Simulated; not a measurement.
# ClLuO3Bi2, a composed functional: a self-consistent calculation at fixed positions

Program: an electronic-structure code (development build), plane waves with its own PAW datasets. The cell is a crystal's, with a point defect. It was generated, and needn't be a real material.

## Input

Lengths are in Å, energies in eV and positions fractional. Keys for the starting density, mixing and convergence are left out.

```yaml
crystal:
  lattice:
    - [3.87936, -0.022766, -0.047426]
    - [-0.022766, 3.947115, -0.027739]
    - [-0.109857, -0.064253, 8.884504]
  atoms:
    - { symbol: Cl, position: [0.064046, 0.042384, 0.493896] }
    - { symbol: Lu, position: [0.995954, 0.017471, 0.007786] }
    - { symbol: O, position: [0.93223, 0.452923, 0.86086] }
    - { symbol: O, position: [0.539345, 0.027389, 0.145632] }
    - { symbol: O, position: [0.985355, 0.49582, 0.139231] }
    - { symbol: Bi, position: [0.483335, 0.432966, 0.678616] }
    - { symbol: Bi, position: [0.466736, 0.483506, 0.291655] }
kpoints:
  mp_grid: { grid: [5, 5, 2], shift: [0.5, 0.0, 0.5] }
magnetization:
  spin_polarized: false
scf:
  occupations: { method: gaussian, width: 0.0107 }
  lower_state_search: "off"
hamiltonian:
  pseudopotentials: { kind: paw }
  xc: { exchange: rpw86, correlation: lda }
basis:
  ecutwfc: 420
```

## Result

- Free energy: -42906.6695 eV per cell, -6129.5242 eV per atom (its zero depends on the PAW datasets)
- Energy extrapolated to zero smearing: -42906.6695 eV per cell
- Valence electrons: 80
- k-points at the start of the run: 25
- Spin: not polarised

Electrons near each atom are the smooth valence density's integral over a sphere (radii in Å: Cl 1.28, Lu 1.40, O 0.95, Bi 1.40). The spheres may overlap, only waves up to 11 Å⁻¹ are summed, and the values aren't ionic charges.

| Atom | Electrons |
|---|---|
| Cl 1 | 6.29 |
| Lu 2 | 22.93 |
| O 3 | 5.63 |
| O 4 | 5.72 |
| O 5 | 5.71 |
| Bi 6 | 12.69 |
| Bi 7 | 12.63 |

Long-wave Fourier components of the smooth valence density, as its integral over the cell times exp(-iG·r), in electrons:

| h k l | d, Å | Re | Im |
|---|---|---|---|
| 0 0 1 | 8.882 | 18.7 | -6.84 |
| 0 0 2 | 4.441 | 6.23 | -9.92 |
| 0 1 0 | 3.947 | 0.08 | -11.0 |
| 1 0 0 | 3.878 | 9.19 | -0.51 |
| 0 1 -1 | 3.626 | 14.5 | 2.93 |
| 0 1 1 | 3.587 | 19.9 | -4.14 |
| 1 0 -1 | 3.587 | 25.6 | 2.75 |
| 1 0 1 | 3.522 | 23.0 | 8.09 |
| 0 1 -2 | 2.971 | 33.4 | 4.31 |
| 0 0 3 | 2.961 | 14.4 | -1.08 |
| 1 0 -2 | 2.958 | 31.2 | -4.43 |
| 0 1 2 | 2.929 | 29.7 | -3.61 |
| 1 0 2 | 2.886 | 30.5 | 4.95 |
| 1 -1 0 | 2.783 | 20.6 | -0.23 |

This state isn't known to be the ground state.
